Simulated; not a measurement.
# Li2Mn4O8, r2SCAN: a self-consistent calculation at fixed positions

Program: an electronic-structure code (development build), plane waves with its own PAW datasets. The cell matches entry 1514008 of the Crystallography Open Database, at 1.018 times its volume per atom.

## Input

Lengths are in Å, energies in eV and positions fractional. Keys for the starting density, mixing and convergence are left out.

```yaml
crystal:
  lattice:
    - [0.0, 4.13756754, 4.13756754]
    - [4.13756754, 0.0, 4.13756754]
    - [4.13756754, 4.13756754, 0.0]
  atoms:
    - { symbol: Li, position: [0.125, 0.125, 0.125] }
    - { symbol: Li, position: [0.875, 0.875, 0.875] }
    - { symbol: Mn, position: [0.5, 0.5, 0.5] }
    - { symbol: Mn, position: [0.0, 0.5, 0.5] }
    - { symbol: Mn, position: [0.5, 0.5, 0.0] }
    - { symbol: Mn, position: [0.5, 0.0, 0.5] }
    - { symbol: O, position: [0.2647, 0.2647, 0.2647] }
    - { symbol: O, position: [0.2941, 0.7353, 0.7353] }
    - { symbol: O, position: [0.2647, 0.2647, 0.7059] }
    - { symbol: O, position: [0.7353, 0.2941, 0.7353] }
    - { symbol: O, position: [0.7059, 0.2647, 0.2647] }
    - { symbol: O, position: [0.7353, 0.7353, 0.7353] }
    - { symbol: O, position: [0.2647, 0.7059, 0.2647] }
    - { symbol: O, position: [0.7353, 0.7353, 0.2941] }
kpoints:
  mp_grid: { grid: [4, 4, 4], shift: [0.0, 0.0, 0.0] }
magnetization:
  spin_polarized: false
scf:
  occupations: { method: methfessel_paxton, width: 0.1182 }
  lower_state_search: "off"
hamiltonian:
  pseudopotentials: { kind: paw }
  xc: r2scan
basis:
  ecutwfc: 500
```

## Result

- Free energy: -20575.9167 eV per cell, -1469.7083 eV per atom (its zero depends on the PAW datasets)
- Energy extrapolated to zero smearing: -20575.9117 eV per cell
- Valence electrons: 114
- k-points at the start of the run: 8
- Spin: not polarised

Electrons near each atom are the smooth valence density's integral over a sphere (radii in Å: Li 1.40, Mn 1.40, O 0.95). The spheres may overlap, only waves up to 11 Å⁻¹ are summed, and the values aren't ionic charges.

| Atom | Electrons |
|---|---|
| Li 1 | 3.32 |
| Li 2 | 3.32 |
| Mn 3 | 15.45 |
| Mn 4 | 15.45 |
| Mn 5 | 15.45 |
| Mn 6 | 15.45 |
| O 7 | 5.72 |
| O 8 | 5.72 |
| O 9 | 5.72 |
| O 10 | 5.72 |
| O 11 | 5.72 |
| O 12 | 5.72 |
| O 13 | 5.72 |
| O 14 | 5.72 |

Long-wave Fourier components of the smooth valence density, as its integral over the cell times exp(-iG·r), in electrons:

| h k l | d, Å | Re | Im |
|---|---|---|---|
| 0 0 1 | 4.778 | -27.7 | 0.00 |
| 0 1 0 | 4.778 | -27.7 | 0.00 |
| 1 0 0 | 4.778 | -27.7 | 0.00 |
| 1 1 1 | 4.778 | 27.7 | 0.00 |
| 0 1 -1 | 2.926 | 4.89 | 0.00 |
| 1 0 -1 | 2.926 | 4.89 | 0.00 |
| 1 1 2 | 2.926 | -4.89 | 0.00 |
| 1 2 1 | 2.926 | -4.89 | 0.00 |
| 1 -1 0 | 2.926 | 4.89 | 0.00 |
| 2 1 1 | 2.926 | -4.89 | 0.00 |
| 1 2 2 | 2.495 | -19.0 | 0.00 |
| 2 1 2 | 2.495 | -19.0 | 0.00 |
| 0 1 2 | 2.495 | -19.0 | 0.00 |
| 0 2 1 | 2.495 | -19.0 | 0.00 |

This state isn't known to be the ground state.
